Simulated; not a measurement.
# AsCd, a composed functional: a self-consistent calculation at fixed positions

Program: an electronic-structure code (development build), plane waves with its own PAW datasets. The cell is a known structure type with other elements put in, at an estimated volume, with no exact symmetry. It was generated, and needn't be a real material.

## Input

Lengths are in Å, energies in eV and positions fractional. Keys for the starting density, mixing and convergence are left out.

```yaml
crystal:
  lattice:
    - [-0.05336587, 2.6375313, 2.83849497]
    - [2.70172015, -0.02410078, 2.80922988]
    - [2.72307448, 2.62961955, -0.04545412]
  atoms:
    - { symbol: As, position: [0.564065, 0.457476, 0.471924] }
    - { symbol: Cd, position: [0.047414, 0.976812, 0.992805] }
kpoints:
  mp_grid: { grid: [6, 6, 6], shift: [0.5, 0.5, 0.5] }
magnetization:
  spin_polarized: false
scf:
  occupations: { method: fermi_dirac }
hamiltonian:
  pseudopotentials: { kind: paw }
  xc:
    exchange: { pbe: { weight: 1.0, kappa: 1.164, mu: 0.2485 } }
    correlation: { lda: 1.0 }
basis:
  ecutwfc: 420
```

## Result

- Free energy: -13249.2477 eV per cell, -6624.6239 eV per atom (its zero depends on the PAW datasets)
- Energy extrapolated to zero smearing: -13249.2307 eV per cell
- Valence electrons: 35
- k-points at the start of the run: 108
- Spin: not polarised

Electrons near each atom are the smooth valence density's integral over a sphere (radii in Å: As 1.40, Cd 1.40). The spheres may overlap, only waves up to 11 Å⁻¹ are summed, and the values aren't ionic charges.

| Atom | Electrons |
|---|---|
| As 1 | 14.12 |
| Cd 2 | 18.86 |

Long-wave Fourier components of the smooth valence density, as its integral over the cell times exp(-iG·r), in electrons:

| h k l | d, Å | Re | Im |
|---|---|---|---|
| 1 0 0 | 3.198 | 3.74 | 0.00 |
| 0 0 1 | 3.184 | 3.66 | -1.21 |
| 0 1 0 | 3.156 | 3.71 | -0.74 |
| 1 1 1 | 3.118 | 3.36 | -1.91 |
| 1 1 0 | 2.846 | 22.5 | -3.28 |
| 0 1 1 | 2.738 | 20.9 | 6.44 |
| 1 0 1 | 2.646 | 20.9 | -5.13 |
| 1 0 -1 | 2.000 | 14.7 | -7.01 |
| 1 2 1 | 1.947 | 15.6 | 2.46 |
| 0 1 -1 | 1.944 | 15.8 | 1.52 |
| 2 1 1 | 1.932 | 14.6 | -5.92 |
| 1 -1 0 | 1.914 | 13.2 | -7.97 |
| 1 1 2 | 1.891 | 15.2 | 0.92 |
| 1 1 -1 | 1.712 | 1.59 | 0.39 |

This state isn't known to be the ground state.
